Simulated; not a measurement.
# O6Te2, Hartree-Fock: a self-consistent calculation at fixed positions

Program: an electronic-structure code (development build), plane waves with its own PAW datasets. The cell matches entry 7035629 of the Crystallography Open Database, at 1.047 times its volume per atom.

## Input

Lengths are in Å, energies in eV and positions fractional. Keys for the starting density, mixing and convergence are left out.

```yaml
crystal:
  lattice:
    - [2.354447, -4.392858, 0.0]
    - [0.0, 2.82738, -4.104453]
    - [2.920817, 4.392858, 0.0]
  atoms:
    - { symbol: O, position: [0.892, 0.75, 0.75] }
    - { symbol: O, position: [0.25, 0.392, 0.75] }
    - { symbol: O, position: [0.608, 0.108, 0.75] }
    - { symbol: O, position: [0.108, 0.25, 0.25] }
    - { symbol: O, position: [0.75, 0.608, 0.25] }
    - { symbol: O, position: [0.392, 0.892, 0.25] }
    - { symbol: Te, position: [0.0, 0.0, 0.0] }
    - { symbol: Te, position: [0.5, 0.5, 0.5] }
kpoints:
  mp_grid: { grid: [3, 3, 2], shift: [0, 0, 0] }
magnetization:
  spin_polarized: false
scf:
  occupations: { method: methfessel_paxton, width: 0.1743 }
hamiltonian:
  pseudopotentials: { kind: paw }
  xc: hf
basis:
  ecutwfc: 420
```

## Result

The hybrid ran on the mesh above. Its free energy and density were then corrected to a 5×5×4 mesh, by adding the change that a PBE run showed between the two meshes.

- Free energy: -17182.2067 eV per cell, -2147.7758 eV per atom (its zero depends on the PAW datasets)
- Valence electrons: 68
- k-points at the start of the run: 8
- Spin: not polarised

Electrons near each atom are the smooth valence density's integral over a sphere (radii in Å: O 0.95, Te 1.40). The spheres may overlap, only waves up to 11 Å⁻¹ are summed, and the values aren't ionic charges.

| Atom | Electrons |
|---|---|
| O 1 | 5.89 |
| O 2 | 5.89 |
| O 3 | 5.89 |
| O 4 | 5.89 |
| O 5 | 5.89 |
| O 6 | 5.89 |
| Te 7 | 14.76 |
| Te 8 | 14.76 |

Long-wave Fourier components of the smooth valence density, as its integral over the cell times exp(-iG·r), in electrons:

| h k l | d, Å | Re | Im |
|---|---|---|---|
| 1 -1 0 | 3.618 | 22.9 | 0.00 |
| 0 1 1 | 3.618 | 22.9 | 0.00 |
| 1 0 -1 | 3.618 | 22.9 | 0.00 |
| 1 0 1 | 2.630 | 13.9 | 0.00 |
| 0 1 -1 | 2.630 | 13.9 | 0.00 |
| 1 -1 -2 | 2.630 | 13.9 | 0.00 |
| 2 -1 -1 | 2.492 | 3.80 | 0.00 |
| 1 1 0 | 2.492 | 3.80 | 0.00 |
| 1 -2 -1 | 2.492 | 3.80 | 0.00 |
| 0 0 2 | 2.211 | -7.28 | 0.00 |
| 2 -1 0 | 2.171 | 17.4 | 0.00 |
| 1 1 1 | 2.171 | -17.4 | 0.00 |
| 1 1 -1 | 2.171 | 17.4 | 0.00 |
| 1 -2 0 | 2.171 | -17.4 | 0.00 |

This state isn't known to be the ground state.
